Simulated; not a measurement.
# Cl8Na4Mn2, a composed functional: a self-consistent calculation at fixed positions

Program: an electronic-structure code (development build), plane waves with its own PAW datasets. The cell is strained, with displaced atoms. It was generated, and needn't be a real material.

## Input

Lengths are in Å, energies in eV and positions fractional. Keys for the starting density, mixing and convergence are left out.

```yaml
crystal:
  lattice:
    - [7.086165, 0.004378, -0.055232]
    - [0.007492, 11.808563, 0.233275]
    - [-0.030764, 0.075923, 3.990315]
  atoms:
    - { symbol: Cl, position: [0.133129, 0.185526, 0.001026] }
    - { symbol: Cl, position: [0.872543, 0.809847, 0.995562] }
    - { symbol: Cl, position: [0.611673, 0.285659, 0.009767] }
    - { symbol: Cl, position: [0.379557, 0.701019, 0.991822] }
    - { symbol: Na, position: [0.411936, 0.171779, 0.546963] }
    - { symbol: Na, position: [0.572707, 0.828965, 0.493526] }
    - { symbol: Na, position: [0.924286, 0.316833, 0.509695] }
    - { symbol: Na, position: [0.076114, 0.670337, 0.494613] }
    - { symbol: Mn, position: [0.993435, 0.017789, 0.977826] }
    - { symbol: Mn, position: [0.491746, 0.498385, 0.003158] }
    - { symbol: Cl, position: [0.261705, 0.948681, 0.513234] }
    - { symbol: Cl, position: [0.77155, 0.053515, 0.503924] }
    - { symbol: Cl, position: [0.74762, 0.538804, 0.559419] }
    - { symbol: Cl, position: [0.251794, 0.462919, 0.515926] }
kpoints:
  mp_grid: { grid: [3, 2, 5], shift: [0.0, 0.0, 0.5] }
magnetization:
  spin_polarized: false
scf:
  occupations: { method: fermi_dirac }
  lower_state_search: "off"
hamiltonian:
  pseudopotentials: { kind: paw }
  xc: { exchange: r2scan, correlation: pbe }
basis:
  ecutwfc: 500
```

## Result

- Free energy: -22448.5859 eV per cell, -1603.4704 eV per atom (its zero depends on the PAW datasets)
- Energy extrapolated to zero smearing: -22448.3464 eV per cell
- Valence electrons: 122
- k-points at the start of the run: 16
- Spin: not polarised

Electrons near each atom are the smooth valence density's integral over a sphere (radii in Å: Cl 1.28, Na 1.40, Mn 1.40). The spheres may overlap, only waves up to 11 Å⁻¹ are summed, and the values aren't ionic charges.

| Atom | Electrons |
|---|---|
| Cl 1 | 6.34 |
| Cl 2 | 6.24 |
| Cl 3 | 6.25 |
| Cl 4 | 6.25 |
| Na 5 | 8.23 |
| Na 6 | 8.21 |
| Na 7 | 8.16 |
| Na 8 | 8.18 |
| Mn 9 | 13.98 |
| Mn 10 | 13.76 |
| Cl 11 | 6.22 |
| Cl 12 | 6.24 |
| Cl 13 | 6.22 |
| Cl 14 | 6.24 |

Long-wave Fourier components of the smooth valence density, as its integral over the cell times exp(-iG·r), in electrons:

| h k l | d, Å | Re | Im |
|---|---|---|---|
| 0 1 0 | 11.802 | 1.70 | -2.12 |
| 1 0 0 | 7.085 | -0.39 | -1.30 |
| 1 1 0 | 6.079 | 20.1 | -0.47 |
| 1 -1 0 | 6.070 | 19.1 | 3.11 |
| 0 2 0 | 5.901 | 8.92 | -4.73 |
| 1 2 0 | 4.538 | -8.59 | -4.83 |
| 1 -2 0 | 4.531 | 9.95 | 3.60 |
| 0 0 1 | 3.988 | -5.09 | 6.35 |
| 0 3 0 | 3.934 | -4.94 | -1.91 |
| 0 1 1 | 3.823 | 2.43 | -0.35 |
| 0 1 -1 | 3.734 | -1.37 | -2.37 |
| 2 0 0 | 3.543 | 21.2 | 4.72 |
| 1 0 -1 | 3.498 | -1.38 | -0.15 |
| 1 0 1 | 3.452 | -1.07 | 0.90 |

This state isn't known to be the ground state.
